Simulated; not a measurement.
# O2Rb2Hg, PBE: a self-consistent calculation at fixed positions

Program: an electronic-structure code (development build), plane waves with its own PAW datasets. The cell is disordered. It was generated, and needn't be a real material.

## Input

Lengths are in Å, energies in eV and positions fractional. Keys for the starting density, mixing and convergence are left out.

```yaml
crystal:
  lattice:
    - [5.309138, -1.167583, -0.923868]
    - [-0.509722, 5.194816, -0.085743]
    - [1.004391, 1.072977, 4.576426]
  atoms:
    - { symbol: O, position: [0.334526, 0.755721, 0.413892] }
    - { symbol: O, position: [0.768861, 0.33823, 0.392303] }
    - { symbol: Rb, position: [0.217937, 0.280949, 0.184798] }
    - { symbol: Rb, position: [0.871485, 0.723536, 0.779848] }
    - { symbol: Hg, position: [0.474931, 0.058404, 0.730783] }
kpoints:
  mp_grid: { grid: [4, 4, 4], shift: [0.0, 0.5, 0.5] }
magnetization:
  spin_polarized: false
scf:
  occupations: { method: fermi_dirac, width: 0.0765 }
  lower_state_search: "off"
hamiltonian:
  pseudopotentials: { kind: paw }
  xc: pbe
basis:
  ecutwfc: 420
```

## Result

- Free energy: -21479.6787 eV per cell, -4295.9357 eV per atom (its zero depends on the PAW datasets)
- Energy extrapolated to zero smearing: -21479.6431 eV per cell
- Valence electrons: 50
- k-points at the start of the run: 32
- Spin: not polarised

Electrons near each atom are the smooth valence density's integral over a sphere (radii in Å: O 0.95, Rb 1.40, Hg 1.40). The spheres may overlap, only waves up to 11 Å⁻¹ are summed, and the values aren't ionic charges.

| Atom | Electrons |
|---|---|
| O 1 | 5.36 |
| O 2 | 5.40 |
| Rb 3 | 7.49 |
| Rb 4 | 7.47 |
| Hg 5 | 18.52 |

Long-wave Fourier components of the smooth valence density, as the integral over the cell of the density times exp(-iG·r), in electrons:

| h k l | d, Å | Re | Im |
|---|---|---|---|
| 1 0 0 | 5.249 | -13.0 | -3.62 |
| 0 1 0 | 4.883 | 10.3 | -5.03 |
| 0 0 1 | 4.716 | -7.38 | 10.1 |
| 1 -1 0 | 4.290 | -14.2 | -10.0 |
| 0 1 1 | 3.777 | -4.99 | 13.7 |
| 1 0 1 | 3.606 | -0.69 | -11.7 |
| 1 0 -1 | 3.417 | 8.92 | 8.96 |
| 1 -1 -1 | 3.393 | -1.45 | 8.43 |
| 1 1 0 | 3.129 | -13.2 | -0.28 |
| 0 1 -1 | 3.105 | 3.64 | -14.7 |
| 1 -1 1 | 2.991 | 20.6 | -6.86 |
| 1 1 1 | 2.818 | -14.0 | -10.9 |
| 2 -1 0 | 2.679 | 18.9 | 2.02 |
| 2 0 0 | 2.624 | 1.30 | 9.92 |

This state isn't known to be the ground state.
